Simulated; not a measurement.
# Rh2Tm, PBE: a self-consistent calculation at fixed positions

Program: an electronic-structure code (development build), plane waves with its own PAW datasets. The cell is a known structure type with other elements put in, at an estimated volume. It was generated, and needn't be a real material.

## Input

Lengths are in Å, energies in eV and positions fractional. Keys for the starting density, mixing and convergence are left out.

```yaml
crystal:
  lattice:
    - [4.48750332, 0.0, 0.0]
    - [-2.24375166, 3.88629498, 0.0]
    - [0.0, 0.0, 2.93348357]
  atoms:
    - { symbol: Rh, position: [0.3333, 0.6667, 0.45], spin: 1.0 }
    - { symbol: Rh, position: [0.6667, 0.3333, 0.55], spin: 1.0 }
    - { symbol: Tm, position: [0.0, 0.0, 0.0], spin: 2.0 }
kpoints:
  mp_grid: { grid: [5, 5, 6], shift: [0.0, 0.0, 0.0] }
magnetization:
  spin_polarized: true
scf:
  occupations: { method: tetrahedron }
hamiltonian:
  pseudopotentials: { kind: paw }
  xc: pbe
basis:
  ecutwfc: 420
```

## Result

- Free energy: -25718.0643 eV per cell, -8572.6881 eV per atom (its zero depends on the PAW datasets)
- Valence electrons: 57
- k-points at the start of the run: 48
- Spin: collinear
- Total spin moment of the cell: about 2.0 μB

Electrons near each atom are the smooth valence density's integral over a sphere (radii in Å: Rh 1.40, Tm 1.40). The spheres may overlap, only waves up to 11 Å⁻¹ are summed, and the values aren't ionic charges. The spin moments are the program's own, from other spheres that don't overlap.

| Atom | Electrons | Spin moment, μB |
|---|---|---|
| Rh 1 | 16.33 | 0.23 |
| Rh 2 | 16.33 | 0.23 |
| Tm 3 | 21.08 | 1.52 |

Long-wave Fourier components of the smooth valence density, as its integral over the cell times exp(-iG·r), in electrons:

| h k l | d, Å | Re | Im |
|---|---|---|---|
| 0 1 0 | 3.886 | 5.09 | 0.00 |
| 1 0 0 | 3.886 | 5.09 | 0.00 |
| 1 -1 0 | 3.886 | 5.08 | 0.00 |
| 0 0 1 | 2.933 | -4.41 | 0.00 |
| 0 1 1 | 2.341 | 25.6 | 0.00 |
| 0 1 -1 | 2.341 | 16.7 | 0.00 |
| 1 0 1 | 2.341 | 16.7 | 0.00 |
| 1 0 -1 | 2.341 | 25.6 | 0.00 |
| 1 -1 1 | 2.341 | 25.6 | 0.00 |
| 1 -1 -1 | 2.341 | 16.7 | 0.00 |
| 1 1 0 | 2.244 | 28.5 | 0.00 |
| 1 -2 0 | 2.244 | 28.5 | 0.00 |
| 2 -1 0 | 2.244 | 28.5 | 0.00 |
| 0 2 0 | 1.943 | 4.86 | 0.00 |

This state isn't known to be the ground state. An open f shell has many self-consistent states, and a run often ends in a higher one.
